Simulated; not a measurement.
# FeSr7F16, PBE: a self-consistent calculation at fixed positions

Program: an electronic-structure code (development build), plane waves with its own PAW datasets. The cell is a crystal's, with a point defect. It was generated, and needn't be a real material.

## Input

Lengths are in Å, energies in eV and positions fractional. Keys for the starting density, mixing and convergence are left out.

```yaml
crystal:
  lattice:
    - [0.0, 5.83011611, 5.83011611]
    - [5.83011611, 0.0, 5.83011611]
    - [5.83011611, 5.83011611, 0.0]
  atoms:
    - { symbol: Fe, position: [0.0, 0.0, 0.0], spin: 4.0 }
    - { symbol: Sr, position: [0.0, 0.0, 0.5] }
    - { symbol: Sr, position: [0.0, 0.5, 0.0] }
    - { symbol: Sr, position: [0.0, 0.5, 0.5] }
    - { symbol: Sr, position: [0.5, 0.0, 0.0] }
    - { symbol: Sr, position: [0.5, 0.0, 0.5] }
    - { symbol: Sr, position: [0.5, 0.5, 0.0] }
    - { symbol: Sr, position: [0.5, 0.5, 0.5] }
    - { symbol: F, position: [0.131509518, 0.131509518, 0.131509518] }
    - { symbol: F, position: [0.131509518, 0.131509518, 0.605471447] }
    - { symbol: F, position: [0.131509518, 0.605471447, 0.131509518] }
    - { symbol: F, position: [0.125, 0.625, 0.625] }
    - { symbol: F, position: [0.605471447, 0.131509518, 0.131509518] }
    - { symbol: F, position: [0.625, 0.125, 0.625] }
    - { symbol: F, position: [0.625, 0.625, 0.125] }
    - { symbol: F, position: [0.625, 0.625, 0.625] }
    - { symbol: F, position: [0.375, 0.375, 0.375] }
    - { symbol: F, position: [0.375, 0.375, 0.875] }
    - { symbol: F, position: [0.375, 0.875, 0.375] }
    - { symbol: F, position: [0.394528553, 0.868490482, 0.868490482] }
    - { symbol: F, position: [0.875, 0.375, 0.375] }
    - { symbol: F, position: [0.868490482, 0.394528553, 0.868490482] }
    - { symbol: F, position: [0.868490482, 0.868490482, 0.394528553] }
    - { symbol: F, position: [0.868490482, 0.868490482, 0.868490482] }
kpoints:
  mp_grid: { grid: [3, 3, 3], shift: [0.0, 0.0, 0.0] }
magnetization:
  spin_polarized: true
scf:
  occupations: { method: fermi_dirac }
hamiltonian:
  pseudopotentials: { kind: paw }
  xc: pbe
basis:
  ecutwfc: 420
total_charge: 1
```

## Result

- Free energy: -42268.6582 eV per cell, -1761.1941 eV per atom (its zero depends on the PAW datasets)
- Energy extrapolated to zero smearing: -42268.5185 eV per cell
- Valence electrons: 197
- k-points at the start of the run: 4
- Spin: collinear
- Total spin moment of the cell: about 4.6 μB

Electrons near each atom are the smooth valence density's integral over a sphere (radii in Å: Fe 1.40, Sr 1.40, F 0.96). The spheres may overlap, only waves up to 11 Å⁻¹ are summed, and the values aren't ionic charges. The spin moments are the program's own, from other spheres that don't overlap.

| Atom | Electrons | Spin moment, μB |
|---|---|---|
| Fe 1 | 14.15 | 3.96 |
| Sr 2 | 8.06 | 0.00 |
| Sr 3 | 8.06 | 0.00 |
| Sr 4 | 8.06 | 0.00 |
| Sr 5 | 8.06 | 0.00 |
| Sr 6 | 8.06 | 0.00 |
| Sr 7 | 8.06 | 0.00 |
| Sr 8 | 8.04 | 0.00 |
| F 9 | 6.67 | 0.07 |
| F 10 | 6.67 | 0.07 |
| F 11 | 6.67 | 0.07 |
| F 12 | 6.70 | 0.01 |
| F 13 | 6.67 | 0.07 |
| F 14 | 6.70 | 0.01 |
| F 15 | 6.70 | 0.01 |
| F 16 | 6.70 | 0.01 |
| F 17 | 6.70 | 0.01 |
| F 18 | 6.70 | 0.01 |
| F 19 | 6.70 | 0.01 |
| F 20 | 6.67 | 0.07 |
| F 21 | 6.70 | 0.01 |
| F 22 | 6.67 | 0.07 |
| F 23 | 6.67 | 0.07 |
| F 24 | 6.67 | 0.07 |

Long-wave Fourier components of the smooth valence density, as its integral over the cell times exp(-iG·r), in electrons:

| h k l | d, Å | Re | Im |
|---|---|---|---|
| 0 0 1 | 6.732 | 3.78 | 0.00 |
| 0 1 0 | 6.732 | 3.78 | 0.00 |
| 1 0 0 | 6.732 | 3.78 | 0.00 |
| 1 1 1 | 6.732 | 3.78 | 0.00 |
| 0 1 1 | 5.830 | 1.86 | 0.00 |
| 1 0 1 | 5.830 | 1.86 | 0.00 |
| 1 1 0 | 5.830 | 1.86 | 0.00 |
| 0 1 -1 | 4.122 | 6.66 | 0.00 |
| 1 0 -1 | 4.122 | 6.66 | 0.00 |
| 1 1 2 | 4.122 | 6.66 | 0.00 |
| 1 2 1 | 4.122 | 6.66 | 0.00 |
| 1 -1 0 | 4.122 | 6.66 | 0.00 |
| 2 1 1 | 4.122 | 6.66 | 0.00 |
| 0 1 2 | 3.516 | 6.08 | 0.00 |

This state isn't known to be the ground state.
